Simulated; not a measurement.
# O6Sn4, a composed functional: a self-consistent calculation at fixed positions

Program: an electronic-structure code (development build), plane waves with its own PAW datasets. The cell is a known structure type with other elements put in, then strained and with its atoms displaced. It was generated, and needn't be a real material.

## Input

Lengths are in Å, energies in eV and positions fractional. Keys for the starting density, mixing and convergence are left out.

```yaml
crystal:
  lattice:
    - [-0.061643, 0.036309, 4.020623]
    - [-0.102203, -5.553177, 1.96055]
    - [7.02963, 0.068881, -2.11332]
  atoms:
    - { symbol: O, position: [0.800229, 0.989186, 0.002067] }
    - { symbol: O, position: [0.59175, 0.48985, 0.520527] }
    - { symbol: O, position: [0.007063, 0.519176, 0.186903] }
    - { symbol: O, position: [0.312755, 0.451908, 0.815458] }
    - { symbol: O, position: [0.487606, 0.01157, 0.327607] }
    - { symbol: O, position: [0.254245, 0.910479, 0.663748] }
    - { symbol: Sn, position: [0.592063, 0.739389, 0.921122] }
    - { symbol: Sn, position: [0.458992, 0.279911, 0.10878] }
    - { symbol: Sn, position: [0.407377, 0.218921, 0.586198] }
    - { symbol: Sn, position: [0.110895, 0.752831, 0.430563] }
kpoints:
  mp_grid: { grid: [5, 3, 3], shift: [0.5, 0.5, 0.5] }
magnetization:
  spin_polarized: false
scf:
  occupations: { method: fermi_dirac, width: 0.032 }
  lower_state_search: "off"
hamiltonian:
  pseudopotentials: { kind: paw }
  xc: { exchange: { rpw86: 0.32, b88: 0.68 }, correlation: pbe }
basis:
  ecutwfc: 420
```

## Result

- Free energy: -27627.4200 eV per cell, -2762.7420 eV per atom (its zero depends on the PAW datasets)
- Energy extrapolated to zero smearing: -27627.4121 eV per cell
- Valence electrons: 92
- k-points at the start of the run: 23
- Spin: not polarised

Electrons near each atom are the smooth valence density's integral over a sphere (radii in Å: O 0.95, Sn 1.40). The spheres may overlap, only waves up to 11 Å⁻¹ are summed, and the values aren't ionic charges.

| Atom | Electrons |
|---|---|
| O 1 | 5.73 |
| O 2 | 5.64 |
| O 3 | 5.62 |
| O 4 | 5.60 |
| O 5 | 5.54 |
| O 6 | 5.77 |
| Sn 7 | 12.45 |
| Sn 8 | 12.26 |
| Sn 9 | 12.27 |
| Sn 10 | 12.55 |

Long-wave Fourier components of the smooth valence density, as its integral over the cell times exp(-iG·r), in electrons:

| h k l | d, Å | Re | Im |
|---|---|---|---|
| 0 0 1 | 6.995 | -2.40 | -0.33 |
| 0 1 0 | 5.569 | -1.12 | 1.95 |
| 0 1 -1 | 4.412 | 0.16 | -0.86 |
| 0 1 1 | 4.303 | -4.62 | 0.04 |
| 1 0 -1 | 3.688 | -8.32 | 23.1 |
| 1 1 -1 | 3.664 | -17.7 | -4.47 |
| 1 0 0 | 3.651 | -22.2 | -11.0 |
| 1 1 0 | 3.596 | -6.77 | 18.6 |
| 0 0 2 | 3.497 | 14.6 | -3.98 |
| 0 1 -2 | 2.997 | 26.1 | 2.75 |
| 1 1 -2 | 2.981 | 0.18 | 1.90 |
| 1 0 -2 | 2.976 | -0.46 | 3.07 |
| 0 1 2 | 2.928 | -21.3 | 4.98 |
| 1 0 1 | 2.919 | 0.31 | 6.53 |

This state isn't known to be the ground state.
